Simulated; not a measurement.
# B2, PBE: a self-consistent calculation at fixed positions

Program: an electronic-structure code (development build), plane waves with its own PAW datasets. The system is an isolated atom, molecule or cluster in a periodic box.

## Input

Lengths are in Å, energies in eV and positions fractional. Keys for the starting density, mixing and convergence are left out.

```yaml
crystal:
  lattice:
    - [12.880939, 0.0, 0.0]
    - [0.0, 11.941982, 0.0]
    - [0.0, 0.0, 9.003939]
  atoms:
    - { symbol: B, position: [0.985144, 0.97891, 0.159865] }
    - { symbol: B, position: [0.854366, 0.047751, 0.123981] }
kpoints:
  mp_grid: { grid: [1, 1, 1], shift: [0.0, 0.0, 0.0] }
magnetization:
  spin_polarized: false
scf:
  occupations: { method: fermi_dirac, width: 0.0172 }
  lower_state_search: "off"
hamiltonian:
  pseudopotentials: { kind: paw }
  xc: pbe
basis:
  ecutwfc: 420
```

## Result

- Free energy: -301.5092 eV per cell, -150.7546 eV per atom (its zero depends on the PAW datasets)
- Energy extrapolated to zero smearing: -301.4764 eV per cell
- Valence electrons: 6
- k-points at the start of the run: 1
- Spin: not polarised

Electrons near each atom are the smooth valence density's integral over a sphere (radii in Å: B 1.15). The spheres may overlap, only waves up to 11 Å⁻¹ are summed, and the values aren't ionic charges.

| Atom | Electrons |
|---|---|
| B 1 | 2.08 |
| B 2 | 2.08 |

Long-wave Fourier components of the smooth valence density, as its integral over the cell times exp(-iG·r), in electrons:

| h k l | d, Å | Re | Im |
|---|---|---|---|
| 1 0 0 | 12.881 | 4.54 | 2.50 |
| 0 1 0 | 11.942 | 5.47 | -0.46 |
| 0 0 1 | 9.004 | 3.35 | -4.15 |
| 1 1 0 | 8.757 | 4.78 | 2.14 |
| 1 -1 0 | 8.757 | 3.56 | 2.37 |
| 1 0 1 | 7.380 | 4.06 | -1.66 |
| 1 0 -1 | 7.380 | 0.85 | 4.79 |
| 0 1 1 | 7.189 | 2.82 | -4.16 |
| 0 1 -1 | 7.189 | 3.30 | 3.45 |
| 2 0 0 | 6.441 | 1.73 | 2.74 |
| 1 1 1 | 6.278 | 4.07 | -2.07 |
| 1 1 -1 | 6.278 | 1.22 | 4.63 |
| 1 -1 1 | 6.278 | 3.33 | -1.04 |
| 1 -1 -1 | 6.278 | 0.38 | 4.13 |

This state isn't known to be the ground state.
